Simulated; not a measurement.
# BaSnAg2S4, PBE: a self-consistent calculation at fixed positions

Program: an electronic-structure code (development build), plane waves with its own PAW datasets. The cell is strained, with displaced atoms. It was generated, and needn't be a real material.

## Input

Lengths are in Å, energies in eV and positions fractional. Keys for the starting density, mixing and convergence are left out.

```yaml
crystal:
  lattice:
    - [-3.561632, 4.061887, 3.431412]
    - [3.562836, -4.060951, 3.431556]
    - [3.56371, 4.062776, -3.430304]
  atoms:
    - { symbol: Ba, position: [0.017976, 0.010948, 0.003984] }
    - { symbol: Sn, position: [0.500155, 0.999688, 0.475209] }
    - { symbol: Ag, position: [0.190807, 0.505565, 0.703235] }
    - { symbol: Ag, position: [0.803731, 0.502657, 0.28808] }
    - { symbol: S, position: [0.537636, 0.403002, 0.544022] }
    - { symbol: S, position: [0.87265, 0.005179, 0.464185] }
    - { symbol: S, position: [0.475891, 0.991053, 0.869045] }
    - { symbol: S, position: [0.115876, 0.587161, 0.141288] }
kpoints:
  mp_grid: { grid: [4, 4, 4], shift: [0.0, 0.0, 0.5] }
magnetization:
  spin_polarized: false
scf:
  occupations: { method: fermi_dirac }
  lower_state_search: "off"
hamiltonian:
  pseudopotentials: { kind: paw }
  xc: pbe
basis:
  ecutwfc: 420
```

## Result

- Free energy: -30769.0153 eV per cell, -3846.1269 eV per atom (its zero depends on the PAW datasets)
- Energy extrapolated to zero smearing: -30769.0143 eV per cell
- Valence electrons: 86
- k-points at the start of the run: 32
- Spin: not polarised

Electrons near each atom are the smooth valence density's integral over a sphere (radii in Å: Ba 1.40, Sn 1.40, Ag 1.40, S 1.32). The spheres may overlap, only waves up to 11 Å⁻¹ are summed, and the values aren't ionic charges.

| Atom | Electrons |
|---|---|
| Ba 1 | 7.33 |
| Sn 2 | 12.38 |
| Ag 3 | 18.02 |
| Ag 4 | 18.07 |
| S 5 | 5.35 |
| S 6 | 5.37 |
| S 7 | 5.31 |
| S 8 | 5.43 |

Long-wave Fourier components of the smooth valence density, as the integral over the cell of the density times exp(-iG·r), in electrons:

| h k l | d, Å | Re | Im |
|---|---|---|---|
| 0 0 1 | 5.359 | -16.1 | -2.10 |
| 1 -1 0 | 5.356 | -19.4 | -0.41 |
| 1 0 0 | 5.244 | 4.35 | 0.09 |
| 0 1 -1 | 5.242 | 1.89 | 0.96 |
| 0 1 0 | 4.944 | -13.5 | 0.29 |
| 1 0 -1 | 4.942 | -13.4 | -0.67 |
| 1 -1 1 | 4.062 | -16.8 | -0.15 |
| 1 -1 -1 | 3.563 | 30.8 | -1.13 |
| 1 1 -1 | 3.432 | 29.5 | -3.58 |
| 1 0 1 | 3.140 | 32.4 | -7.35 |
| 0 1 -2 | 3.139 | 34.3 | -13.9 |
| 2 -1 0 | 3.138 | 31.0 | 8.93 |
| 1 -2 1 | 3.138 | 31.6 | -5.68 |
| 0 1 1 | 2.948 | 3.01 | 3.43 |

This state isn't known to be the ground state.
